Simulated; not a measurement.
# S8PbMo6, PBE: a self-consistent calculation at fixed positions

Program: an electronic-structure code (development build), plane waves with its own PAW datasets. The cell is a slab in vacuum. It was generated, and needn't be a real material.

## Input

Lengths are in Å, energies in eV and positions fractional. Keys for the starting density, mixing and convergence are left out.

```yaml
crystal:
  lattice:
    - [6.490743, 0.0, 0.0]
    - [0.104969, -6.576371, 0.0]
    - [0.0, 0.0, 13.750308]
  atoms:
    - { symbol: S, position: [0.241795, 0.2315, 0.144797] }
    - { symbol: S, position: [0.771449, 0.742771, 0.38401] }
    - { symbol: S, position: [0.128425, 0.359079, 0.373579] }
    - { symbol: S, position: [0.390146, 0.738901, 0.080986] }
    - { symbol: S, position: [0.748712, 0.110671, 0.211308] }
    - { symbol: S, position: [0.865794, 0.626886, 0.155463] }
    - { symbol: S, position: [0.63192, 0.243432, 0.439872] }
    - { symbol: S, position: [0.267201, 0.862595, 0.322586] }
    - { symbol: Pb, position: [0.992306, 0.002749, 0.031582] }
    - { symbol: Mo, position: [0.418541, 0.232866, 0.288904] }
    - { symbol: Mo, position: [0.236241, 0.554001, 0.230208] }
    - { symbol: Mo, position: [0.567022, 0.410132, 0.138613] }
    - { symbol: Mo, position: [0.588376, 0.759705, 0.231907] }
    - { symbol: Mo, position: [0.784152, 0.427659, 0.307087] }
    - { symbol: Mo, position: [0.451579, 0.567968, 0.392342] }
kpoints:
  mp_grid: { grid: [3, 3, 1], shift: [0.5, 0.5, 0.0] }
magnetization:
  spin_polarized: false
scf:
  occupations: { method: fermi_dirac }
  lower_state_search: "off"
hamiltonian:
  pseudopotentials: { kind: paw }
  xc: pbe
basis:
  ecutwfc: 420
```

## Result

- Free energy: -48866.3362 eV per cell, -3257.7557 eV per atom (its zero depends on the PAW datasets)
- Energy extrapolated to zero smearing: -48866.2105 eV per cell
- Valence electrons: 146
- k-points at the start of the run: 5
- Spin: not polarised

Electrons near each atom are the smooth valence density's integral over a sphere (radii in Å: S 1.32, Pb 1.40, Mo 1.40). The spheres may overlap, only waves up to 11 Å⁻¹ are summed, and the values aren't ionic charges.

| Atom | Electrons |
|---|---|
| S 1 | 5.61 |
| S 2 | 5.52 |
| S 3 | 5.56 |
| S 4 | 5.35 |
| S 5 | 5.48 |
| S 6 | 5.62 |
| S 7 | 5.37 |
| S 8 | 5.47 |
| Pb 9 | 11.79 |
| Mo 10 | 13.16 |
| Mo 11 | 13.04 |
| Mo 12 | 12.97 |
| Mo 13 | 13.12 |
| Mo 14 | 13.05 |
| Mo 15 | 12.94 |

Long-wave Fourier components of the smooth valence density, as its integral over the cell times exp(-iG·r), in electrons:

| h k l | d, Å | Re | Im |
|---|---|---|---|
| 0 0 1 | 13.750 | 3.33 | -107 |
| 0 0 2 | 6.875 | -36.4 | 4.48 |
| 0 1 0 | 6.576 | -29.2 | -2.54 |
| 1 0 0 | 6.490 | -28.3 | 2.71 |
| 0 1 1 | 5.933 | 13.0 | 32.5 |
| 0 1 -1 | 5.933 | 16.9 | -26.5 |
| 1 0 1 | 5.869 | 13.9 | 25.4 |
| 1 0 -1 | 5.869 | 11.2 | -29.4 |
| 0 1 2 | 4.752 | 22.9 | -6.84 |
| 0 1 -2 | 4.752 | 19.4 | 8.63 |
| 1 0 2 | 4.719 | 19.6 | -3.63 |
| 1 0 -2 | 4.719 | 18.8 | 5.03 |
| 1 1 0 | 4.657 | 19.0 | -0.25 |
| 0 0 3 | 4.583 | 10.3 | -0.82 |

This state isn't known to be the ground state.
